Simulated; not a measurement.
# Li2CuO2, a composed functional: a self-consistent calculation at fixed positions

Program: an electronic-structure code (development build), plane waves with its own PAW datasets. The cell is strained, with displaced atoms. It was generated, and needn't be a real material.

## Input

Lengths are in Å, energies in eV and positions fractional. Keys for the starting density, mixing and convergence are left out.

```yaml
crystal:
  lattice:
    - [-0.077712, 2.850318, 0.013787]
    - [3.554191, -0.099292, -0.018669]
    - [1.762193, 1.352913, -4.924661]
  atoms:
    - { symbol: Li, position: [0.363773, 0.789486, 0.384439] }
    - { symbol: Li, position: [0.641133, 0.181184, 0.597929] }
    - { symbol: Cu, position: [0.105903, 0.530512, 0.976095], spin: 1.0 }
    - { symbol: O, position: [0.44089, 0.357503, 0.287007] }
    - { symbol: O, position: [0.625496, 0.606028, 0.73029] }
kpoints:
  mp_grid: { grid: [7, 5, 4], shift: [0, 0, 0] }
magnetization:
  spin_polarized: true
scf:
  occupations: { method: fermi_dirac }
hamiltonian:
  pseudopotentials: { kind: paw }
  xc: { exchange: pbe, correlation: pbe, exx: { coeff: 0.344 } }
basis:
  ecutwfc: 420
```

## Result

- Free energy: -8169.7174 eV per cell, -1633.9435 eV per atom (its zero depends on the PAW datasets)
- Energy extrapolated to zero smearing: -8169.7174 eV per cell
- Valence electrons: 37
- k-points at the start of the run: 71
- Spin: collinear
- Total spin moment of the cell: about 1.0 μB

Electrons near each atom are the smooth valence density's integral over a sphere (radii in Å: Li 1.40, Cu 1.40, O 0.95). The spheres may overlap, only waves up to 11 Å⁻¹ are summed, and the values aren't ionic charges. The spin moments are the program's own, from other spheres that don't overlap.

| Atom | Electrons | Spin moment, μB |
|---|---|---|
| Li 1 | 3.85 | 0.00 |
| Li 2 | 4.02 | 0.00 |
| Cu 3 | 19.25 | 0.70 |
| O 4 | 5.74 | 0.13 |
| O 5 | 5.85 | 0.13 |

Long-wave Fourier components of the smooth valence density, as its integral over the cell times exp(-iG·r), in electrons:

| h k l | d, Å | Re | Im |
|---|---|---|---|
| 0 0 1 | 4.922 | 10.9 | 2.38 |
| 0 1 1 | 3.350 | -19.4 | 0.50 |
| 0 1 0 | 3.329 | -20.4 | 2.16 |
| 1 0 0 | 2.741 | 1.44 | -7.01 |
| 1 0 1 | 2.728 | 8.89 | -5.94 |
| 0 0 2 | 2.461 | 6.00 | 4.79 |
| 0 1 2 | 2.421 | -8.61 | -1.95 |
| 0 1 -1 | 2.398 | -8.77 | 5.27 |
| 1 -1 0 | 2.283 | -7.49 | 3.81 |
| 1 1 1 | 2.164 | -5.96 | 6.54 |
| 1 0 -1 | 2.160 | 16.0 | -9.74 |
| 1 0 2 | 2.141 | 19.3 | -6.15 |
| 1 -1 -1 | 2.082 | -7.86 | 6.56 |
| 1 -1 1 | 2.061 | -10.3 | 4.43 |

This state isn't known to be the ground state.
